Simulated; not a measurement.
# CrGa4, PBE: a self-consistent calculation at fixed positions

Program: an electronic-structure code (development build), plane waves with its own PAW datasets. The cell is a known structure type with other elements put in, then strained and with its atoms displaced. It was generated, and needn't be a real material.

## Input

Lengths are in Å, energies in eV and positions fractional. Keys for the starting density, mixing and convergence are left out.

```yaml
crystal:
  lattice:
    - [0.086815, 0.021519, 3.8113]
    - [3.134672, -3.436529, 1.956868]
    - [3.206169, 3.573559, -1.813325]
  atoms:
    - { symbol: Cr, position: [0.941764, 0.019212, 0.025708] }
    - { symbol: Ga, position: [0.330107, 0.810945, 0.532925] }
    - { symbol: Ga, position: [0.626153, 0.132315, 0.459847] }
    - { symbol: Ga, position: [0.685707, 0.470806, 0.844486] }
    - { symbol: Ga, position: [0.380733, 0.477157, 0.180348] }
kpoints:
  mp_grid: { grid: [5, 4, 4], shift: [0.5, 0.0, 0.0] }
magnetization:
  spin_polarized: false
scf:
  occupations: { method: fermi_dirac }
  lower_state_search: "off"
hamiltonian:
  pseudopotentials: { kind: paw }
  xc: pbe
basis:
  ecutwfc: 420
```

## Result

- Free energy: -18507.0869 eV per cell, -3701.4174 eV per atom (its zero depends on the PAW datasets)
- Energy extrapolated to zero smearing: -18507.0550 eV per cell
- Valence electrons: 66
- k-points at the start of the run: 42
- Spin: not polarised

Electrons near each atom are the smooth valence density's integral over a sphere (radii in Å: Cr 1.40, Ga 1.40). The spheres may overlap, only waves up to 11 Å⁻¹ are summed, and the values aren't ionic charges.

| Atom | Electrons |
|---|---|
| Cr 1 | 13.20 |
| Ga 2 | 12.47 |
| Ga 3 | 12.48 |
| Ga 4 | 12.46 |
| Ga 5 | 12.59 |

Long-wave Fourier components of the smooth valence density, as its integral over the cell times exp(-iG·r), in electrons:

| h k l | d, Å | Re | Im |
|---|---|---|---|
| 0 0 1 | 4.809 | 1.00 | -3.25 |
| 0 1 0 | 4.604 | 1.43 | -2.93 |
| 0 1 -1 | 3.513 | -5.79 | -3.01 |
| 1 0 0 | 3.362 | -12.9 | 4.35 |
| 1 1 -1 | 3.334 | -9.00 | 0.60 |
| 1 1 0 | 3.330 | 27.7 | 4.07 |
| 1 0 -1 | 3.200 | 23.9 | 4.78 |
| 0 1 1 | 3.166 | -12.6 | -6.16 |
| 1 0 1 | 2.456 | 4.64 | 8.14 |
| 0 0 2 | 2.405 | 13.5 | -0.57 |
| 1 1 -2 | 2.382 | 2.18 | 5.53 |
| 1 2 -1 | 2.380 | -0.51 | -3.77 |
| 1 1 1 | 2.378 | 21.2 | -2.05 |
| 1 -1 0 | 2.350 | -0.66 | 1.11 |

This state isn't known to be the ground state.
